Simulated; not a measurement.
# B2Co2Sm, PBE: a self-consistent calculation at fixed positions

Program: an electronic-structure code (development build), plane waves with its own PAW datasets. The cell is strained, with displaced atoms. It was generated, and needn't be a real material.

## Input

Lengths are in Å, energies in eV and positions fractional. Keys for the starting density, mixing and convergence are left out.

```yaml
crystal:
  lattice:
    - [0.036119, 3.755627, 0.040484]
    - [3.630227, 0.036119, -0.106907]
    - [1.978485, 1.840846, -5.121372]
  atoms:
    - { symbol: B, position: [0.38245, 0.380556, 0.246308] }
    - { symbol: B, position: [0.625099, 0.632975, 0.74506] }
    - { symbol: Co, position: [0.760951, 0.250906, 0.493979] }
    - { symbol: Co, position: [0.253022, 0.750951, 0.496437] }
    - { symbol: Sm, position: [0.995508, 0.001693, 0.001963] }
kpoints:
  mp_grid: { grid: [5, 5, 4], shift: [0.5, 0.0, 0.5] }
magnetization:
  spin_polarized: true
scf:
  occupations: { method: fermi_dirac }
hamiltonian:
  pseudopotentials: { kind: paw }
  xc: pbe
basis:
  ecutwfc: 420
```

## Result

- Free energy: -18809.2798 eV per cell, -3761.8560 eV per atom (its zero depends on the PAW datasets)
- Energy extrapolated to zero smearing: -18809.1173 eV per cell
- Valence electrons: 56
- k-points at the start of the run: 50
- Spin: collinear
- Total spin moment of the cell: about 5.2 μB

Electrons near each atom are the smooth valence density's integral over a sphere (radii in Å: B 1.15, Co 1.39, Sm 1.40). The spheres may overlap, only waves up to 11 Å⁻¹ are summed, and the values aren't ionic charges. The spin moments are the program's own, from other spheres that don't overlap.

| Atom | Electrons | Spin moment, μB |
|---|---|---|
| B 1 | 2.60 | 0.00 |
| B 2 | 2.58 | 0.00 |
| Co 3 | 16.82 | -0.19 |
| Co 4 | 16.81 | -0.19 |
| Sm 5 | 13.77 | 5.36 |

Long-wave Fourier components of the smooth valence density, as its integral over the cell times exp(-iG·r), in electrons:

| h k l | d, Å | Re | Im |
|---|---|---|---|
| 0 0 1 | 5.081 | -17.9 | -1.07 |
| 1 0 0 | 3.548 | 8.27 | 0.32 |
| 1 0 1 | 3.496 | 7.18 | 0.16 |
| 0 1 1 | 3.479 | 7.33 | -0.19 |
| 0 1 0 | 3.353 | 7.42 | -0.01 |
| 1 1 1 | 2.635 | -13.7 | 0.41 |
| 1 -1 0 | 2.582 | -13.7 | 1.21 |
| 0 1 2 | 2.550 | 9.04 | -0.22 |
| 1 0 -1 | 2.543 | 7.87 | 0.28 |
| 0 0 2 | 2.540 | 28.0 | 1.09 |
| 1 0 2 | 2.487 | 8.62 | 0.08 |
| 0 1 -1 | 2.406 | 8.11 | -0.09 |
| 1 1 2 | 2.365 | 28.3 | 0.18 |
| 1 -1 -1 | 2.356 | 28.2 | -1.15 |

This state isn't known to be the ground state. An open f shell has many self-consistent states, and a run often ends in a higher one.
